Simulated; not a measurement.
# Ni2Ti4, PBE0: a self-consistent calculation at fixed positions

Program: an electronic-structure code (development build), plane waves with its own PAW datasets. The cell is a known structure type with other elements put in, at an estimated volume. It was generated, and needn't be a real material.

## Input

Lengths are in Å, energies in eV and positions fractional. Keys for the starting density, mixing and convergence are left out.

```yaml
crystal:
  lattice:
    - [4.97140248, 0.0, 0.0]
    - [0.0, 4.97140248, 0.0]
    - [0.0, 0.0, 3.36901173]
  atoms:
    - { symbol: Ni, position: [0.0, 0.0, 0.0], spin: 2.0 }
    - { symbol: Ni, position: [0.5, 0.5, 0.5], spin: -2.0 }
    - { symbol: Ti, position: [0.30341, 0.30341, 0.0], spin: 1.0 }
    - { symbol: Ti, position: [0.19659, 0.80341, 0.5], spin: -1.0 }
    - { symbol: Ti, position: [0.69659, 0.69659, 0.0], spin: 1.0 }
    - { symbol: Ti, position: [0.80341, 0.19659, 0.5], spin: -1.0 }
kpoints:
  mp_grid: { grid: [4, 4, 5], shift: [0, 0, 0] }
magnetization:
  spin_polarized: true
scf:
  occupations: { method: fermi_dirac }
hamiltonian:
  pseudopotentials: { kind: paw }
  xc: pbe0
basis:
  ecutwfc: 420
```

## Result

- Free energy: -21667.2098 eV per cell, -3611.2016 eV per atom (its zero depends on the PAW datasets)
- Energy extrapolated to zero smearing: -21667.1920 eV per cell
- Valence electrons: 84
- k-points at the start of the run: 21
- Spin: collinear
- Total spin moment of the cell: about 0.0 μB

Electrons near each atom are the smooth valence density's integral over a sphere (radii in Å: Ni 1.38, Ti 1.40). The spheres may overlap, only waves up to 11 Å⁻¹ are summed, and the values aren't ionic charges. The spin moments are the program's own, from other spheres that don't overlap.

| Atom | Electrons | Spin moment, μB |
|---|---|---|
| Ni 1 | 19.18 | 0.18 |
| Ni 2 | 19.18 | -0.18 |
| Ti 3 | 11.45 | 0.28 |
| Ti 4 | 11.45 | -0.28 |
| Ti 5 | 11.45 | 0.28 |
| Ti 6 | 11.45 | -0.28 |

Long-wave Fourier components of the smooth valence density, as its integral over the cell times exp(-iG·r), in electrons:

| h k l | d, Å | Re | Im |
|---|---|---|---|
| 1 1 0 | 3.515 | 32.9 | 0.00 |
| 1 -1 0 | 3.515 | 32.9 | 0.00 |
| 0 1 1 | 2.789 | 17.3 | 0.00 |
| 0 1 -1 | 2.789 | 17.3 | 0.00 |
| 1 0 1 | 2.789 | 17.3 | 0.00 |
| 1 0 -1 | 2.789 | 17.3 | 0.00 |
| 0 2 0 | 2.486 | 5.45 | 0.00 |
| 2 0 0 | 2.486 | 5.45 | 0.00 |
| 1 1 1 | 2.432 | -21.3 | 0.00 |
| 1 1 -1 | 2.432 | -21.3 | 0.00 |
| 1 -1 1 | 2.432 | 21.3 | 0.00 |
| 1 -1 -1 | 2.432 | 21.3 | 0.00 |
| 1 2 0 | 2.223 | 12.7 | 0.00 |
| 1 -2 0 | 2.223 | -12.7 | 0.00 |

This state isn't known to be the ground state.
